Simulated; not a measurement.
# Y4, a composed functional: a self-consistent calculation at fixed positions

Program: an electronic-structure code (development build), plane waves with its own PAW datasets. The cell is a known structure type with other elements put in, then strained and with its atoms displaced. It was generated, and needn't be a real material.

## Input

Lengths are in Å, energies in eV and positions fractional. Keys for the starting density, mixing and convergence are left out.

```yaml
crystal:
  lattice:
    - [1.703009, 2.911576, 0.048329]
    - [-1.70186, 2.910913, 0.042527]
    - [0.018646, 0.168566, 10.718329]
  atoms:
    - { symbol: "Y", position: [0.990295, 0.995674, 0.001884] }
    - { symbol: "Y", position: [0.012023, 0.05254, 0.50373] }
    - { symbol: "Y", position: [0.334767, 0.40709, 0.263027] }
    - { symbol: "Y", position: [0.673786, 0.62925, 0.76819] }
kpoints:
  mp_grid: { grid: [4, 4, 1], shift: [0, 0, 0] }
magnetization:
  spin_polarized: false
scf:
  occupations: { method: fermi_dirac }
hamiltonian:
  pseudopotentials: { kind: paw }
  xc:
    exchange: hjs_pbesol
    correlation: pbesol
    exx: { coeff: 0.348, omega: 0.276 }
basis:
  ecutwfc: 420
```

## Result

The hybrid ran on the mesh above. Its free energy and density were then corrected to a 6×6×2 mesh, by adding the change that a PBEsol run showed between the two meshes.

- Free energy: -15275.5200 eV per cell, -3818.8800 eV per atom (its zero depends on the PAW datasets)
- Valence electrons: 44
- k-points at the start of the run: 10
- Spin: not polarised

Electrons near each atom are the smooth valence density's integral over a sphere (radii in Å: Y 1.40). The spheres may overlap, only waves up to 11 Å⁻¹ are summed, and the values aren't ionic charges.

| Atom | Electrons |
|---|---|
| Y 1 | 9.04 |
| Y 2 | 9.01 |
| Y 3 | 9.01 |
| Y 4 | 9.03 |

Long-wave Fourier components of the smooth valence density, as its integral over the cell times exp(-iG·r), in electrons:

| h k l | d, Å | Re | Im |
|---|---|---|---|
| 0 0 1 | 10.714 | 0.34 | 0.09 |
| 0 0 2 | 5.357 | 0.33 | 2.74 |
| 0 0 3 | 3.571 | -0.57 | 0.39 |
| 1 0 0 | 2.939 | 5.18 | 0.06 |
| 0 1 0 | 2.938 | 2.14 | -0.62 |
| 1 1 0 | 2.910 | 7.66 | -1.26 |
| 1 0 1 | 2.848 | -8.47 | 1.80 |
| 0 1 1 | 2.843 | -5.89 | 3.10 |
| 1 1 1 | 2.831 | 9.58 | 0.10 |
| 0 1 -1 | 2.825 | 6.27 | 1.55 |
| 1 0 -1 | 2.821 | 8.29 | 1.21 |
| 1 1 -1 | 2.786 | -8.97 | 2.61 |
| 0 0 4 | 2.679 | 17.2 | -4.06 |
| 1 0 2 | 2.598 | 12.5 | -1.25 |

This state isn't known to be the ground state.
